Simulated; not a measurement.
# Cs3AlF6, r2SCAN: a self-consistent calculation at fixed positions

Program: an electronic-structure code (development build), plane waves with its own PAW datasets. The cell is strained, with displaced atoms. It was generated, and needn't be a real material.

## Input

Lengths are in Å, energies in eV and positions fractional. Keys for the starting density, mixing and convergence are left out.

```yaml
crystal:
  lattice:
    - [-0.057198, 4.595337, 4.647385]
    - [4.675995, -0.121857, 4.712044]
    - [4.574153, 4.558155, -0.020016]
  atoms:
    - { symbol: Cs, position: [0.74547, 0.756722, 0.754899] }
    - { symbol: Cs, position: [0.260524, 0.289912, 0.24461] }
    - { symbol: Cs, position: [0.005969, 0.003348, 0.980072] }
    - { symbol: Al, position: [0.506429, 0.463145, 0.531407] }
    - { symbol: F, position: [0.296705, 0.687118, 0.697925] }
    - { symbol: F, position: [0.678568, 0.333947, 0.692162] }
    - { symbol: F, position: [0.71405, 0.273495, 0.333791] }
    - { symbol: F, position: [0.340016, 0.6694, 0.311265] }
    - { symbol: F, position: [0.709297, 0.689579, 0.306243] }
    - { symbol: F, position: [0.308794, 0.293313, 0.678242] }
kpoints:
  mp_grid: { grid: [4, 4, 4], shift: [0.0, 0.0, 0.0] }
magnetization:
  spin_polarized: false
scf:
  occupations: { method: fermi_dirac }
  lower_state_search: "off"
hamiltonian:
  pseudopotentials: { kind: paw }
  xc: r2scan
basis:
  ecutwfc: 500
```

## Result

- Free energy: -22472.3310 eV per cell, -2247.2331 eV per atom (its zero depends on the PAW datasets)
- Energy extrapolated to zero smearing: -22472.3310 eV per cell
- Valence electrons: 72
- k-points at the start of the run: 36
- Spin: not polarised

Electrons near each atom are the smooth valence density's integral over a sphere (radii in Å: Cs 1.40, Al 1.40, F 0.96). The spheres may overlap, only waves up to 11 Å⁻¹ are summed, and the values aren't ionic charges.

| Atom | Electrons |
|---|---|
| Cs 1 | 6.68 |
| Cs 2 | 6.68 |
| Cs 3 | 6.72 |
| Al 4 | 5.68 |
| F 5 | 6.78 |
| F 6 | 6.88 |
| F 7 | 6.79 |
| F 8 | 6.79 |
| F 9 | 6.74 |
| F 10 | 6.81 |

Long-wave Fourier components of the smooth valence density, as its integral over the cell times exp(-iG·r), in electrons:

| h k l | d, Å | Re | Im |
|---|---|---|---|
| 0 1 0 | 5.492 | -11.0 | -0.78 |
| 1 0 0 | 5.392 | -9.97 | 0.58 |
| 0 0 1 | 5.334 | -10.6 | 1.27 |
| 1 1 1 | 5.303 | -7.54 | 0.49 |
| 1 1 0 | 4.689 | 11.5 | 1.99 |
| 0 1 1 | 4.652 | 11.7 | 3.00 |
| 1 0 1 | 4.635 | 13.2 | -0.84 |
| 1 -1 0 | 3.341 | 6.97 | 1.31 |
| 0 1 -1 | 3.326 | 6.32 | 1.16 |
| 1 2 1 | 3.317 | 3.66 | -4.89 |
| 1 0 -1 | 3.287 | 4.87 | -0.86 |
| 2 1 1 | 3.267 | 4.92 | -0.53 |
| 1 1 2 | 3.229 | 6.01 | 2.13 |
| 1 2 0 | 2.853 | 4.21 | -0.58 |

This state isn't known to be the ground state.
